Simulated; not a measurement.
# PtSe2, r2SCAN: a self-consistent calculation at fixed positions

Program: an electronic-structure code (development build), plane waves with its own PAW datasets. The cell is strained, with displaced atoms. It was generated, and needn't be a real material.

## Input

Lengths are in Å, energies in eV and positions fractional. Keys for the starting density, mixing and convergence are left out.

```yaml
crystal:
  lattice:
    - [1.913209, 3.206264, -0.018516]
    - [-1.898413, 3.197721, -0.049788]
    - [0.042512, -0.053609, 5.119017]
  atoms:
    - { symbol: Pt, position: [0.965093, 0.999999, 0.97982] }
    - { symbol: Se, position: [0.309123, 0.382928, 0.282358] }
    - { symbol: Se, position: [0.610738, 0.655503, 0.802472] }
kpoints:
  mp_grid: { grid: [6, 6, 4], shift: [0.0, 0.0, 0.0] }
magnetization:
  spin_polarized: false
scf:
  occupations: { method: tetrahedron }
  lower_state_search: "off"
hamiltonian:
  pseudopotentials: { kind: paw }
  xc: r2scan
basis:
  ecutwfc: 500
```

## Result

- Free energy: -23493.3607 eV per cell, -7831.1202 eV per atom (its zero depends on the PAW datasets)
- Valence electrons: 50
- k-points at the start of the run: 76
- Spin: not polarised

Electrons near each atom are the smooth valence density's integral over a sphere (radii in Å: Pt 1.40, Se 1.40). The spheres may overlap, only waves up to 11 Å⁻¹ are summed, and the values aren't ionic charges.

| Atom | Electrons |
|---|---|
| Pt 1 | 17.30 |
| Se 2 | 14.94 |
| Se 3 | 15.45 |

Long-wave Fourier components of the smooth valence density, as its integral over the cell times exp(-iG·r), in electrons:

| h k l | d, Å | Re | Im |
|---|---|---|---|
| 0 0 1 | 5.118 | 16.4 | 1.40 |
| 1 0 0 | 3.282 | -1.50 | -0.76 |
| 0 1 0 | 3.268 | -3.17 | 1.81 |
| 1 1 0 | 3.201 | 6.03 | 1.78 |
| 0 1 -1 | 2.786 | 24.6 | 0.81 |
| 1 0 1 | 2.767 | -8.00 | 3.63 |
| 1 0 -1 | 2.758 | 23.7 | 8.72 |
| 1 1 -1 | 2.740 | -8.70 | -6.85 |
| 0 1 1 | 2.724 | -5.23 | 7.34 |
| 1 1 1 | 2.689 | 28.1 | 0.76 |
| 0 0 2 | 2.559 | -7.72 | 12.0 |
| 0 1 -2 | 2.040 | 17.1 | 3.05 |
| 1 0 2 | 2.021 | 13.0 | 0.91 |
| 1 1 -2 | 2.020 | 7.77 | 0.78 |

This state isn't known to be the ground state.
